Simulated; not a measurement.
# Ba2Au4S4, PBE: a self-consistent calculation at fixed positions

Program: an electronic-structure code (development build), plane waves with its own PAW datasets. The cell matches entry 4345844 of the Crystallography Open Database, at 0.982 times its volume per atom.

## Input

Lengths are in Å, energies in eV and positions fractional. Keys for the starting density, mixing and convergence are left out.

```yaml
crystal:
  lattice:
    - [0.0, 6.351942, 0.0]
    - [6.351942, 0.0, 0.0]
    - [3.175971, 3.175971, -6.355799]
  atoms:
    - { symbol: Ba, position: [0.375, 0.625, 0.75] }
    - { symbol: Ba, position: [0.625, 0.375, 0.25] }
    - { symbol: Au, position: [0.0, 0.5, 0.5] }
    - { symbol: Au, position: [0.5, 0.0, 0.0] }
    - { symbol: Au, position: [0.0, 0.0, 0.5] }
    - { symbol: Au, position: [0.0, 0.0, 0.0] }
    - { symbol: S, position: [0.1303, 0.3803, 0.2394] }
    - { symbol: S, position: [0.3803, 0.1303, 0.7394] }
    - { symbol: S, position: [0.8697, 0.6197, 0.7606] }
    - { symbol: S, position: [0.6197, 0.8697, 0.2606] }
kpoints:
  mp_grid: { grid: [3, 3, 3], shift: [0.0, 0.0, 0.5] }
magnetization:
  spin_polarized: false
scf:
  occupations: { method: fermi_dirac }
  lower_state_search: "off"
hamiltonian:
  pseudopotentials: { kind: paw }
  xc: pbe
basis:
  ecutwfc: 420
```

## Result

- Free energy: -68114.1082 eV per cell, -6811.4108 eV per atom (its zero depends on the PAW datasets)
- Energy extrapolated to zero smearing: -68114.1081 eV per cell
- Valence electrons: 120
- k-points at the start of the run: 6
- Spin: not polarised

Electrons near each atom are the smooth valence density's integral over a sphere (radii in Å: Ba 1.40, Au 1.40, S 1.32). The spheres may overlap, only waves up to 11 Å⁻¹ are summed, and the values aren't ionic charges.

| Atom | Electrons |
|---|---|
| Ba 1 | 7.36 |
| Ba 2 | 7.36 |
| Au 3 | 17.95 |
| Au 4 | 17.95 |
| Au 5 | 17.95 |
| Au 6 | 17.95 |
| S 7 | 5.56 |
| S 8 | 5.56 |
| S 9 | 5.56 |
| S 10 | 5.56 |

Long-wave Fourier components of the smooth valence density, as its integral over the cell times exp(-iG·r), in electrons:

| h k l | d, Å | Re | Im |
|---|---|---|---|
| 0 1 0 | 5.682 | 22.5 | 0.00 |
| 0 1 1 | 5.682 | 22.5 | 0.00 |
| 1 0 0 | 5.682 | 22.5 | 0.00 |
| 1 0 1 | 5.682 | -22.5 | 0.00 |
| 1 1 0 | 3.668 | -4.52 | 0.00 |
| 1 1 2 | 3.668 | 4.52 | 0.00 |
| 1 -1 1 | 3.668 | 4.52 | 0.00 |
| 1 -1 -1 | 3.668 | -4.52 | 0.00 |
| 0 1 2 | 3.525 | 31.7 | 0.00 |
| 0 1 -1 | 3.525 | 31.7 | 0.00 |
| 1 0 2 | 3.525 | 31.7 | 0.00 |
| 1 0 -1 | 3.525 | -31.7 | 0.00 |
| 0 0 2 | 3.178 | 29.9 | 0.00 |
| 0 2 1 | 3.176 | 19.0 | 0.00 |

This state isn't known to be the ground state.
